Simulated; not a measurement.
# Rb4S6Si2Se, PBE: a self-consistent calculation at fixed positions

Program: an electronic-structure code (development build), plane waves with its own PAW datasets. The cell is a crystal's, with a point defect. It was generated, and needn't be a real material.

## Input

Lengths are in Å, energies in eV and positions fractional. Keys for the starting density, mixing and convergence are left out.

```yaml
crystal:
  lattice:
    - [-0.001401, 7.07389, -0.004301]
    - [6.824147, -3.538295, 0.003163]
    - [-1.16585, 3.542058, -8.017605]
  atoms:
    - { symbol: Rb, position: [0.612499, 0.792041, 0.616371] }
    - { symbol: Rb, position: [0.454925, 0.216153, 0.355404] }
    - { symbol: Rb, position: [0.825675, 0.420765, 0.823458] }
    - { symbol: Rb, position: [0.204153, 0.5742, 0.169011] }
    - { symbol: S, position: [0.125466, 0.851783, 0.624501] }
    - { symbol: S, position: [0.869111, 0.149873, 0.381802] }
    - { symbol: S, position: [0.269616, 0.325331, 0.793632] }
    - { symbol: S, position: [0.688928, 0.637506, 0.196146] }
    - { symbol: S, position: [0.241626, 0.026611, 0.013291] }
    - { symbol: S, position: [0.767586, 0.989655, 0.985135] }
    - { symbol: Si, position: [0.085302, 0.042685, 0.825193] }
    - { symbol: Si, position: [0.86285, 0.925109, 0.164779] }
    - { symbol: Se, position: [0.159309, 0.494402, 0.507756] }
kpoints:
  mp_grid: { grid: [3, 3, 3], shift: [0.5, 0.5, 0.0] }
magnetization:
  spin_polarized: false
scf:
  occupations: { method: fermi_dirac }
  lower_state_search: "off"
hamiltonian:
  pseudopotentials: { kind: paw }
  xc: pbe
basis:
  ecutwfc: 420
```

## Result

- Free energy: -25232.7035 eV per cell, -1940.9772 eV per atom (its zero depends on the PAW datasets)
- Energy extrapolated to zero smearing: -25232.6643 eV per cell
- Valence electrons: 96
- k-points at the start of the run: 14
- Spin: not polarised

Electrons near each atom are the smooth valence density's integral over a sphere (radii in Å: Rb 1.40, S 1.32, Si 1.40, Se 1.40). The spheres may overlap, only waves up to 11 Å⁻¹ are summed, and the values aren't ionic charges.

| Atom | Electrons |
|---|---|
| Rb 1 | 7.46 |
| Rb 2 | 7.46 |
| Rb 3 | 7.50 |
| Rb 4 | 7.47 |
| S 5 | 5.51 |
| S 6 | 5.32 |
| S 7 | 5.50 |
| S 8 | 5.47 |
| S 9 | 5.33 |
| S 10 | 5.59 |
| Si 11 | 4.52 |
| Si 12 | 3.96 |
| Se 13 | 14.90 |

Long-wave Fourier components of the smooth valence density, as its integral over the cell times exp(-iG·r), in electrons:

| h k l | d, Å | Re | Im |
|---|---|---|---|
| 0 0 1 | 8.015 | -9.04 | 0.41 |
| 0 1 0 | 6.752 | -8.24 | -1.55 |
| 1 -1 1 | 5.976 | 10.4 | -11.5 |
| 1 0 0 | 5.970 | 10.3 | -9.71 |
| 1 0 1 | 5.710 | 0.60 | 14.8 |
| 1 -1 0 | 5.707 | 0.41 | 13.2 |
| 0 1 -1 | 5.575 | 12.5 | -0.83 |
| 0 1 1 | 4.833 | 11.6 | 0.26 |
| 1 -1 2 | 4.210 | 0.01 | 10.3 |
| 1 0 -1 | 4.205 | -1.13 | 4.61 |
| 0 0 2 | 4.008 | 5.37 | -2.15 |
| 1 0 2 | 3.940 | 0.96 | -9.61 |
| 1 -1 -1 | 3.936 | 5.49 | -11.1 |
| 1 -2 1 | 3.801 | -5.89 | 12.2 |

This state isn't known to be the ground state.
